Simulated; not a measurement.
# N4H8TiCl2, PBE: a self-consistent calculation at fixed positions

Program: an electronic-structure code (development build), plane waves with its own PAW datasets. The cell is a known structure type with other elements put in, then strained and with its atoms displaced. It was generated, and needn't be a real material.

## Input

Lengths are in Å, energies in eV and positions fractional. Keys for the starting density, mixing and convergence are left out.

```yaml
crystal:
  lattice:
    - [4.702876, 4.067526, 0.055796]
    - [4.67908, -4.040552, 0.000655]
    - [1.158874, -0.025052, -4.116384]
  atoms:
    - { symbol: "N", position: [0.244857, 0.848087, 0.608171] }
    - { symbol: "N", position: [0.152793, 0.759663, 0.380393] }
    - { symbol: "N", position: [0.743601, 0.154914, 0.38681] }
    - { symbol: "N", position: [0.848854, 0.249694, 0.59677] }
    - { symbol: H, position: [0.322717, 0.002701, 0.478903] }
    - { symbol: H, position: [0.014299, 0.66036, 0.535538] }
    - { symbol: H, position: [0.666288, 0.017656, 0.520383] }
    - { symbol: H, position: [0.987049, 0.331276, 0.47634] }
    - { symbol: Ti, position: [0.001188, 0.996252, 0.994547], spin: 1.0 }
    - { symbol: Cl, position: [0.287459, 0.280264, 0.986092] }
    - { symbol: Cl, position: [0.719065, 0.725883, 0.00219] }
    - { symbol: H, position: [0.372801, 0.727993, 0.705785] }
    - { symbol: H, position: [0.265592, 0.634132, 0.298812] }
    - { symbol: H, position: [0.633604, 0.266313, 0.291821] }
    - { symbol: H, position: [0.731711, 0.367352, 0.69866] }
kpoints:
  mp_grid: { grid: [3, 3, 5], shift: [0.0, 0.0, 0.0] }
magnetization:
  spin_polarized: true
scf:
  occupations: { method: fermi_dirac, width: 0.0751 }
hamiltonian:
  pseudopotentials: { kind: paw }
  xc: pbe
basis:
  ecutwfc: 420
```

## Result

- Free energy: -6327.1357 eV per cell, -421.8090 eV per atom (its zero depends on the PAW datasets)
- Energy extrapolated to zero smearing: -6327.1202 eV per cell
- Valence electrons: 54
- k-points at the start of the run: 23
- Spin: collinear
- Total spin moment of the cell: about 2.0 μB

Electrons near each atom are the smooth valence density's integral over a sphere (radii in Å: N 1.02, H 0.66, Ti 1.40, Cl 1.28). The spheres may overlap, only waves up to 11 Å⁻¹ are summed, and the values aren't ionic charges. The spin moments are the program's own, from other spheres that don't overlap.

| Atom | Electrons | Spin moment, μB |
|---|---|---|
| N 1 | 5.34 | 0.00 |
| N 2 | 5.37 | 0.00 |
| N 3 | 5.49 | 0.00 |
| N 4 | 5.42 | 0.00 |
| H 5 | 0.79 | 0.00 |
| H 6 | 0.76 | 0.00 |
| H 7 | 0.91 | 0.00 |
| H 8 | 0.90 | 0.00 |
| Ti 9 | 10.84 | 1.30 |
| Cl 10 | 6.20 | 0.01 |
| Cl 11 | 6.21 | 0.01 |
| H 12 | 0.84 | 0.00 |
| H 13 | 0.93 | 0.00 |
| H 14 | 1.03 | 0.00 |
| H 15 | 0.90 | 0.00 |

Long-wave Fourier components of the smooth valence density, as its integral over the cell times exp(-iG·r), in electrons:

| h k l | d, Å | Re | Im |
|---|---|---|---|
| 1 0 0 | 6.065 | 12.6 | -0.04 |
| 0 1 0 | 6.010 | 13.3 | 0.10 |
| 1 1 0 | 4.523 | 14.5 | 0.51 |
| 0 0 1 | 4.123 | 3.01 | 0.16 |
| 1 -1 0 | 4.054 | 2.23 | -0.76 |
| 0 1 1 | 3.740 | 3.82 | 0.69 |
| 1 0 1 | 3.711 | 3.80 | -0.02 |
| 1 1 1 | 3.552 | -2.55 | 0.28 |
| 1 0 -1 | 3.171 | 1.74 | -0.39 |
| 0 1 -1 | 3.138 | 2.29 | 0.61 |
| 2 0 0 | 3.033 | -8.85 | -0.37 |
| 0 2 0 | 3.005 | -9.04 | 0.83 |
| 1 -1 -1 | 2.910 | 23.6 | -0.99 |
| 1 -1 1 | 2.871 | 23.1 | 0.83 |

This state isn't known to be the ground state.
